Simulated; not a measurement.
# Si2Ti2Gd2, r2SCAN: a self-consistent calculation at fixed positions

Program: an electronic-structure code (development build), plane waves with its own PAW datasets. The cell is a known structure type with other elements put in, at an estimated volume. It was generated, and needn't be a real material.

## Input

Lengths are in Å, energies in eV and positions fractional. Keys for the starting density, mixing and convergence are left out.

```yaml
crystal:
  lattice:
    - [0.0, 4.068394, 0.0]
    - [4.068394, 0.0, 0.0]
    - [2.034197, 2.034197, -7.665541]
  atoms:
    - { symbol: Si, position: [0.136, 0.136, 0.728] }
    - { symbol: Si, position: [0.864, 0.864, 0.272] }
    - { symbol: Ti, position: [0.5, 0.0, 0.0] }
    - { symbol: Ti, position: [0.0, 0.5, 0.0] }
    - { symbol: Gd, position: [0.333, 0.333, 0.334] }
    - { symbol: Gd, position: [0.667, 0.667, 0.666] }
kpoints:
  mp_grid: { grid: [5, 5, 3], shift: [0.0, 0.0, 0.5] }
magnetization:
  spin_polarized: false
scf:
  occupations: { method: fermi_dirac }
hamiltonian:
  pseudopotentials: { kind: paw }
  xc: r2scan
basis:
  ecutwfc: 500
```

## Result

- Free energy: -24966.2028 eV per cell, -4161.0338 eV per atom (its zero depends on the PAW datasets)
- Energy extrapolated to zero smearing: -24965.9830 eV per cell
- Valence electrons: 68
- k-points at the start of the run: 38 (the crystal's symmetry wasn't imposed)
- Spin: not polarised

Electrons near each atom are the smooth valence density's integral over a sphere (radii in Å: Si 1.40, Ti 1.40, Gd 1.40). The spheres may overlap, only waves up to 11 Å⁻¹ are summed, and the values aren't ionic charges.

| Atom | Electrons |
|---|---|
| Si 1 | 3.41 |
| Si 2 | 3.41 |
| Ti 3 | 10.76 |
| Ti 4 | 10.76 |
| Gd 5 | 15.91 |
| Gd 6 | 15.91 |

Long-wave Fourier components of the smooth valence density, as its integral over the cell times exp(-iG·r), in electrons:

| h k l | d, Å | Re | Im |
|---|---|---|---|
| 0 0 1 | 7.665 | 4.64 | 0.00 |
| 0 1 0 | 3.932 | -10.2 | 0.00 |
| 0 1 1 | 3.932 | -10.2 | 0.00 |
| 1 0 0 | 3.932 | -10.2 | 0.00 |
| 1 0 1 | 3.932 | -10.2 | 0.00 |
| 0 0 2 | 3.833 | 0.97 | 0.00 |
| 0 1 2 | 3.183 | 19.8 | 0.00 |
| 0 1 -1 | 3.183 | 19.8 | 0.00 |
| 1 0 2 | 3.183 | 19.8 | 0.00 |
| 1 0 -1 | 3.183 | 19.8 | 0.00 |
| 1 1 1 | 2.877 | 8.32 | -0.01 |
| 1 -1 0 | 2.877 | 8.32 | 0.01 |
| 1 1 0 | 2.693 | -23.0 | 0.00 |
| 1 1 2 | 2.693 | -23.0 | 0.01 |

This state isn't known to be the ground state.
